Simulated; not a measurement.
# Ti4P4, PBE: a self-consistent calculation at fixed positions

Program: an electronic-structure code (development build), plane waves with its own PAW datasets. The cell matches entry 9008969 of the Crystallography Open Database, at 1.008 times its volume per atom.

## Input

Lengths are in Å, energies in eV and positions fractional. Keys for the starting density, mixing and convergence are left out.

```yaml
crystal:
  lattice:
    - [3.521952, 0.0, 0.0]
    - [-1.760976, 3.050102, 0.0]
    - [0.0, 0.0, 11.779941]
  atoms:
    - { symbol: Ti, position: [0.33333, 0.66667, 0.125] }
    - { symbol: Ti, position: [0.66666, 0.33333, 0.625] }
    - { symbol: Ti, position: [0.33333, 0.66667, 0.375] }
    - { symbol: Ti, position: [0.66667, 0.33334, 0.875] }
    - { symbol: P, position: [0.0, 0.0, 0.0] }
    - { symbol: P, position: [0.0, 0.0, 0.5] }
    - { symbol: P, position: [0.66667, 0.33333, 0.25] }
    - { symbol: P, position: [0.33334, 0.66667, 0.75] }
kpoints:
  mp_grid: { grid: [6, 6, 2], shift: [0.0, 0.0, 0.5] }
magnetization:
  spin_polarized: false
scf:
  occupations: { method: fermi_dirac }
  lower_state_search: "off"
hamiltonian:
  pseudopotentials: { kind: paw }
  xc: pbe
basis:
  ecutwfc: 420
```

## Result

- Free energy: -13030.8646 eV per cell, -1628.8581 eV per atom (its zero depends on the PAW datasets)
- Energy extrapolated to zero smearing: -13030.8053 eV per cell
- Valence electrons: 68
- k-points at the start of the run: 7
- Spin: not polarised

Electrons near each atom are the smooth valence density's integral over a sphere (radii in Å: Ti 1.40, P 1.39). The spheres may overlap, only waves up to 11 Å⁻¹ are summed, and the values aren't ionic charges.

| Atom | Electrons |
|---|---|
| Ti 1 | 11.08 |
| Ti 2 | 11.08 |
| Ti 3 | 11.08 |
| Ti 4 | 11.08 |
| P 5 | 4.83 |
| P 6 | 4.83 |
| P 7 | 4.83 |
| P 8 | 4.83 |

Long-wave Fourier components of the smooth valence density, as its integral over the cell times exp(-iG·r), in electrons:

| h k l | d, Å | Re | Im |
|---|---|---|---|
| 0 0 2 | 5.890 | -0.05 | 0.00 |
| 0 1 0 | 3.050 | -12.9 | 0.00 |
| 1 0 0 | 3.050 | -12.9 | 0.00 |
| 1 -1 0 | 3.050 | -12.9 | 0.00 |
| 0 1 1 | 2.953 | 14.6 | 0.00 |
| 0 1 -1 | 2.953 | -14.6 | 0.00 |
| 1 0 1 | 2.953 | -14.6 | 0.00 |
| 1 0 -1 | 2.953 | 14.6 | 0.00 |
| 1 -1 1 | 2.953 | 14.6 | 0.00 |
| 1 -1 -1 | 2.953 | -14.6 | 0.00 |
| 0 0 4 | 2.945 | -21.6 | 0.00 |
| 0 1 2 | 2.708 | 4.21 | 0.00 |
| 0 1 -2 | 2.708 | 4.21 | 0.00 |
| 1 0 2 | 2.708 | 4.21 | 0.00 |

This state isn't known to be the ground state.
